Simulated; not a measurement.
# NaIO3, a composed functional: a self-consistent calculation at fixed positions

Program: an electronic-structure code (development build), plane waves with its own PAW datasets. The cell matches entry 1010597 of the Crystallography Open Database, at 1.039 times its volume per atom.

## Input

Lengths are in Å, energies in eV and positions fractional. Keys for the starting density, mixing and convergence are left out.

```yaml
crystal:
  lattice:
    - [2.91161202, 3.22555975, 0.0]
    - [2.91161202, -3.22555975, 0.0]
    - [0.0, 0.0, -4.10157519]
  atoms:
    - { symbol: Na, position: [0.0, 0.0, 0.0] }
    - { symbol: I, position: [0.5, 0.5, 0.5] }
    - { symbol: O, position: [0.0, 0.0, 0.5] }
    - { symbol: O, position: [0.5, 0.0, 0.0] }
    - { symbol: O, position: [0.0, 0.5, 0.0] }
kpoints:
  mp_grid: { grid: [4, 4, 5], shift: [0.5, 0.5, 0.0] }
magnetization:
  spin_polarized: false
scf:
  occupations: { method: fermi_dirac }
  lower_state_search: "off"
hamiltonian:
  pseudopotentials: { kind: paw }
  xc: { exchange: r2scan, correlation: pbe }
basis:
  ecutwfc: 500
```

## Result

- Free energy: -10708.7926 eV per cell, -2141.7585 eV per atom (its zero depends on the PAW datasets)
- Energy extrapolated to zero smearing: -10708.6534 eV per cell
- Valence electrons: 44
- k-points at the start of the run: 18
- Spin: not polarised

Electrons near each atom are the smooth valence density's integral over a sphere (radii in Å: Na 1.40, I 1.40, O 0.95). The spheres may overlap, only waves up to 11 Å⁻¹ are summed, and the values aren't ionic charges.

| Atom | Electrons |
|---|---|
| Na 1 | 9.09 |
| I 2 | 14.49 |
| O 3 | 5.33 |
| O 4 | 5.30 |
| O 5 | 5.30 |

Long-wave Fourier components of the smooth valence density, as the integral over the cell of the density times exp(-iG·r), in electrons:

| h k l | d, Å | Re | Im |
|---|---|---|---|
| 0 1 0 | 4.323 | 0.30 | 0.00 |
| 1 0 0 | 4.323 | 0.30 | 0.00 |
| 0 0 1 | 4.102 | 0.41 | 0.00 |
| 1 -1 0 | 3.226 | 12.8 | 0.00 |
| 0 1 1 | 2.975 | 12.2 | 0.00 |
| 0 1 -1 | 2.975 | 12.2 | 0.00 |
| 1 0 1 | 2.975 | 12.2 | 0.00 |
| 1 0 -1 | 2.975 | 12.2 | 0.00 |
| 1 1 0 | 2.912 | 12.1 | 0.00 |
| 1 -1 1 | 2.535 | -13.7 | 0.00 |
| 1 -1 -1 | 2.535 | -13.7 | 0.00 |
| 1 1 1 | 2.374 | -12.7 | 0.00 |
| 1 1 -1 | 2.374 | -12.7 | 0.00 |
| 0 2 0 | 2.161 | 22.4 | 0.00 |

This state isn't known to be the ground state.
